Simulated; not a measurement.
# O4Be4N4, a composed functional: a self-consistent calculation at fixed positions

Program: an electronic-structure code (development build), plane waves with its own PAW datasets. The cell is a known structure type with other elements put in, at an estimated volume. It was generated, and needn't be a real material.

## Input

Lengths are in Å, energies in eV and positions fractional. Keys for the starting density, mixing and convergence are left out.

```yaml
crystal:
  lattice:
    - [4.443832, 0.0, 0.0]
    - [0.0, 4.505552, 0.0]
    - [-0.770273, 0.0, 4.573525]
  atoms:
    - { symbol: O, position: [0.065, 0.3331, 0.3439] }
    - { symbol: O, position: [0.935, 0.8331, 0.1561] }
    - { symbol: O, position: [0.935, 0.6669, 0.6561] }
    - { symbol: O, position: [0.065, 0.1669, 0.8439] }
    - { symbol: Be, position: [0.2921, 0.044, 0.215] }
    - { symbol: Be, position: [0.7079, 0.544, 0.285] }
    - { symbol: Be, position: [0.7079, 0.956, 0.785] }
    - { symbol: Be, position: [0.2921, 0.456, 0.715] }
    - { symbol: "N", position: [0.4425, 0.7529, 0.4819] }
    - { symbol: "N", position: [0.5575, 0.2529, 0.0181] }
    - { symbol: "N", position: [0.5575, 0.2471, 0.5181] }
    - { symbol: "N", position: [0.4425, 0.7471, 0.9819] }
kpoints:
  mp_grid: { grid: [4, 4, 4], shift: [0.5, 0.5, 0.5] }
magnetization:
  spin_polarized: false
scf:
  occupations: { method: fermi_dirac, width: 0.1122 }
  lower_state_search: "off"
hamiltonian:
  pseudopotentials: { kind: paw }
  xc: { exchange: slater, correlation: pbe }
basis:
  ecutwfc: 420
```

## Result

- Free energy: -3984.5999 eV per cell, -332.0500 eV per atom (its zero depends on the PAW datasets)
- Energy extrapolated to zero smearing: -3984.4189 eV per cell
- Valence electrons: 52
- k-points at the start of the run: 16
- Spin: not polarised

Electrons near each atom are the smooth valence density's integral over a sphere (radii in Å: O 0.95, Be 1.31, N 1.02). The spheres may overlap, only waves up to 11 Å⁻¹ are summed, and the values aren't ionic charges.

| Atom | Electrons |
|---|---|
| O 1 | 5.40 |
| O 2 | 5.40 |
| O 3 | 5.40 |
| O 4 | 5.40 |
| Be 5 | 3.29 |
| Be 6 | 3.29 |
| Be 7 | 3.29 |
| Be 8 | 3.29 |
| N 9 | 4.50 |
| N 10 | 4.50 |
| N 11 | 4.50 |
| N 12 | 4.50 |

Long-wave Fourier components of the smooth valence density, as its integral over the cell times exp(-iG·r), in electrons:

| h k l | d, Å | Re | Im |
|---|---|---|---|
| 1 0 0 | 4.382 | 2.74 | 0.00 |
| 0 1 1 | 3.210 | 5.22 | 0.00 |
| 0 1 -1 | 3.210 | 5.22 | 0.00 |
| 1 1 0 | 3.141 | -1.97 | 0.00 |
| 1 -1 0 | 3.141 | 1.97 | 0.00 |
| 1 1 -1 | 2.747 | 2.92 | 0.00 |
| 1 -1 -1 | 2.747 | 2.92 | 0.00 |
| 1 1 1 | 2.457 | 5.31 | 0.00 |
| 1 -1 1 | 2.457 | 5.31 | 0.00 |
| 0 0 2 | 2.287 | 3.41 | 0.00 |
| 0 2 0 | 2.253 | -15.5 | 0.00 |
| 2 0 0 | 2.191 | 15.2 | 0.00 |
| 1 0 -2 | 2.181 | -17.6 | 0.00 |
| 0 1 2 | 2.039 | 7.65 | 0.00 |

This state isn't known to be the ground state.
